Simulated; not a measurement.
# CdI2, BLYP: a self-consistent calculation at fixed positions

Program: an electronic-structure code (development build), plane waves with its own PAW datasets. The cell matches entry 1539851 of the Crystallography Open Database, at 1.003 times its volume per atom.

## Input

Lengths are in Å, energies in eV and positions fractional. Keys for the starting density, mixing and convergence are left out.

```yaml
crystal:
  lattice:
    - [2.124325, 3.679437, 0.0]
    - [-2.124325, 3.679437, 0.0]
    - [0.0, 0.0, 6.866516]
  atoms:
    - { symbol: Cd, position: [0.0, 0.0, 0.0] }
    - { symbol: I, position: [0.3333, 0.3334, 0.2492] }
    - { symbol: I, position: [0.6667, 0.6666, 0.7508] }
kpoints:
  mp_grid: { grid: [5, 5, 3], shift: [0.0, 0.0, 0.5] }
magnetization:
  spin_polarized: false
scf:
  occupations: { method: fermi_dirac }
  lower_state_search: "off"
hamiltonian:
  pseudopotentials: { kind: paw }
  xc: blyp
basis:
  ecutwfc: 420
```

## Result

- Free energy: -23333.0817 eV per cell, -7777.6939 eV per atom (its zero depends on the PAW datasets)
- Energy extrapolated to zero smearing: -23333.0817 eV per cell
- Valence electrons: 54
- k-points at the start of the run: 24
- Spin: not polarised

Electrons near each atom are the smooth valence density's integral over a sphere (radii in Å: Cd 1.40, I 1.40). The spheres may overlap, only waves up to 11 Å⁻¹ are summed, and the values aren't ionic charges.

| Atom | Electrons |
|---|---|
| Cd 1 | 18.60 |
| I 2 | 15.12 |
| I 3 | 15.12 |

Long-wave Fourier components of the smooth valence density, as its integral over the cell times exp(-iG·r), in electrons:

| h k l | d, Å | Re | Im |
|---|---|---|---|
| 0 0 1 | 6.867 | 18.3 | 0.00 |
| 0 1 0 | 3.679 | 3.25 | 0.00 |
| 1 1 0 | 3.679 | 3.26 | 0.00 |
| 1 0 0 | 3.679 | 3.26 | 0.00 |
| 0 0 2 | 3.433 | -7.95 | 0.00 |
| 0 1 1 | 3.243 | -4.69 | 0.00 |
| 0 1 -1 | 3.243 | 32.7 | 0.00 |
| 1 1 1 | 3.243 | 32.7 | 0.00 |
| 1 1 -1 | 3.243 | -4.70 | 0.00 |
| 1 0 1 | 3.243 | -4.70 | 0.00 |
| 1 0 -1 | 3.243 | 32.7 | 0.00 |
| 0 1 2 | 2.510 | 20.0 | 0.00 |
| 0 1 -2 | 2.510 | 20.5 | 0.00 |
| 1 1 2 | 2.510 | 20.4 | 0.00 |

This state isn't known to be the ground state.
